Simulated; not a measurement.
# Ni2Hg2, revPBE +U: a self-consistent calculation at fixed positions

Program: an electronic-structure code (development build), plane waves with its own PAW datasets. The cell is strained, with displaced atoms. It was generated, and needn't be a real material.

## Input

Lengths are in Å, energies in eV and positions fractional. Keys for the starting density, mixing and convergence are left out.

```yaml
crystal:
  lattice:
    - [4.236755, 0.070486, -0.023301]
    - [0.070486, 4.388085, 0.111637]
    - [-0.017337, 0.083067, 3.254897]
  atoms:
    - { symbol: Ni, position: [0.98833, 0.547076, 0.500543] }
    - { symbol: Ni, position: [0.48003, 0.048988, 0.500385] }
    - { symbol: Hg, position: [0.972264, 0.033687, 0.916488] }
    - { symbol: Hg, position: [0.449267, 0.537611, 0.075944] }
kpoints:
  mp_grid: { grid: [4, 4, 6], shift: [0.5, 0.0, 0.5] }
magnetization:
  spin_polarized: false
scf:
  occupations: { method: fermi_dirac }
  lower_state_search: "off"
hamiltonian:
  pseudopotentials: { kind: paw }
  xc: revpbe
  hubbard:
    projectors: all-electron-ortho-atomic
    sites: [{ species: Hg, l: d, u_eff: 6.84 }]
basis:
  ecutwfc: 420
```

## Result

- Free energy: -39332.2679 eV per cell, -9833.0670 eV per atom (its zero depends on the PAW datasets)
- Energy extrapolated to zero smearing: -39332.2252 eV per cell
- Valence electrons: 76
- k-points at the start of the run: 48
- Spin: not polarised

Electrons near each atom are the smooth valence density's integral over a sphere (radii in Å: Ni 1.38, Hg 1.40). The spheres may overlap, only waves up to 11 Å⁻¹ are summed, and the values aren't ionic charges.

| Atom | Electrons |
|---|---|
| Ni 1 | 17.68 |
| Ni 2 | 17.66 |
| Hg 3 | 18.84 |
| Hg 4 | 18.85 |

Eigenvalues of the Hubbard occupation matrices (for one spin):

- Hg 3 5d: 0.99 0.99 0.99 1.00 1.00
- Hg 4 5d: 0.99 0.99 0.99 1.00 1.00

Long-wave Fourier components of the smooth valence density, as its integral over the cell times exp(-iG·r), in electrons:

| h k l | d, Å | Re | Im |
|---|---|---|---|
| 0 1 0 | 4.382 | 0.03 | 0.19 |
| 1 0 0 | 4.235 | 0.63 | -2.98 |
| 0 0 1 | 3.252 | -4.94 | 0.64 |
| 1 1 0 | 3.097 | -1.50 | 6.17 |
| 1 -1 0 | 2.996 | -2.89 | 0.66 |
| 0 1 1 | 2.678 | 2.25 | 11.0 |
| 1 0 -1 | 2.594 | 2.55 | -10.9 |
| 1 0 1 | 2.564 | -2.46 | 9.31 |
| 0 1 -1 | 2.550 | -2.42 | -9.61 |
| 1 1 1 | 2.274 | 39.5 | -3.95 |
| 1 -1 -1 | 2.253 | 35.0 | 15.7 |
| 1 1 -1 | 2.212 | 37.5 | -4.52 |
| 0 2 0 | 2.191 | 34.6 | -20.5 |
| 1 -1 1 | 2.157 | 34.5 | 16.2 |

This state isn't known to be the ground state.
